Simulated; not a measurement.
# TlS2Cr, PBE: a self-consistent calculation at fixed positions

Program: an electronic-structure code (development build), plane waves with its own PAW datasets. The cell matches entry 1530653 of the Crystallography Open Database, at 1.040 times its volume per atom.

## Input

Lengths are in Å, energies in eV and positions fractional. Keys for the starting density, mixing and convergence are left out.

```yaml
crystal:
  lattice:
    - [3.584, 0.0, 0.0]
    - [-1.792, 3.103837, 0.0]
    - [-1.792, 1.034609, 7.401669]
  atoms:
    - { symbol: Tl, position: [0.1667, 0.8333, 0.5001] }
    - { symbol: S, position: [0.39, 0.61, 0.17] }
    - { symbol: Cr, position: [0.0, 0.0, 0.0] }
    - { symbol: S, position: [0.61, 0.39, 0.83] }
kpoints:
  mp_grid: { grid: [6, 6, 3], shift: [0.5, 0.5, 0.0] }
magnetization:
  spin_polarized: false
scf:
  occupations: { method: cold, width: 0.0474 }
  lower_state_search: "off"
hamiltonian:
  pseudopotentials: { kind: paw }
  xc: pbe
basis:
  ecutwfc: 420
```

## Result

- Free energy: -16627.1364 eV per cell, -4156.7841 eV per atom (its zero depends on the PAW datasets)
- Energy extrapolated to zero smearing: -16627.1363 eV per cell
- Valence electrons: 39
- k-points at the start of the run: 33
- Spin: not polarised

Electrons near each atom are the smooth valence density's integral over a sphere (radii in Å: Tl 1.40, S 1.32, Cr 1.40). The spheres may overlap, only waves up to 11 Å⁻¹ are summed, and the values aren't ionic charges.

| Atom | Electrons |
|---|---|
| Tl 1 | 11.17 |
| S 2 | 5.35 |
| Cr 3 | 13.40 |
| S 4 | 5.35 |

Long-wave Fourier components of the smooth valence density, as its integral over the cell times exp(-iG·r), in electrons:

| h k l | d, Å | Re | Im |
|---|---|---|---|
| 0 0 1 | 7.402 | 6.53 | 0.01 |
| 0 0 2 | 3.701 | 15.0 | -0.01 |
| 0 1 0 | 3.074 | 8.81 | 6.14 |
| 1 0 0 | 3.074 | 8.81 | -6.14 |
| 1 -1 -1 | 3.074 | 8.81 | 6.13 |
| 0 1 1 | 2.989 | 6.87 | -5.97 |
| 1 -1 0 | 2.989 | 6.88 | -5.97 |
| 1 0 -1 | 2.989 | 6.87 | 5.97 |
| 0 1 -1 | 2.709 | 1.63 | -5.34 |
| 1 0 1 | 2.709 | 1.63 | 5.34 |
| 1 -1 -2 | 2.709 | 1.63 | -5.34 |
| 0 1 2 | 2.544 | 14.6 | 4.92 |
| 1 0 -2 | 2.544 | 14.6 | -4.92 |
| 1 -1 1 | 2.544 | 14.6 | 4.92 |

This state isn't known to be the ground state.
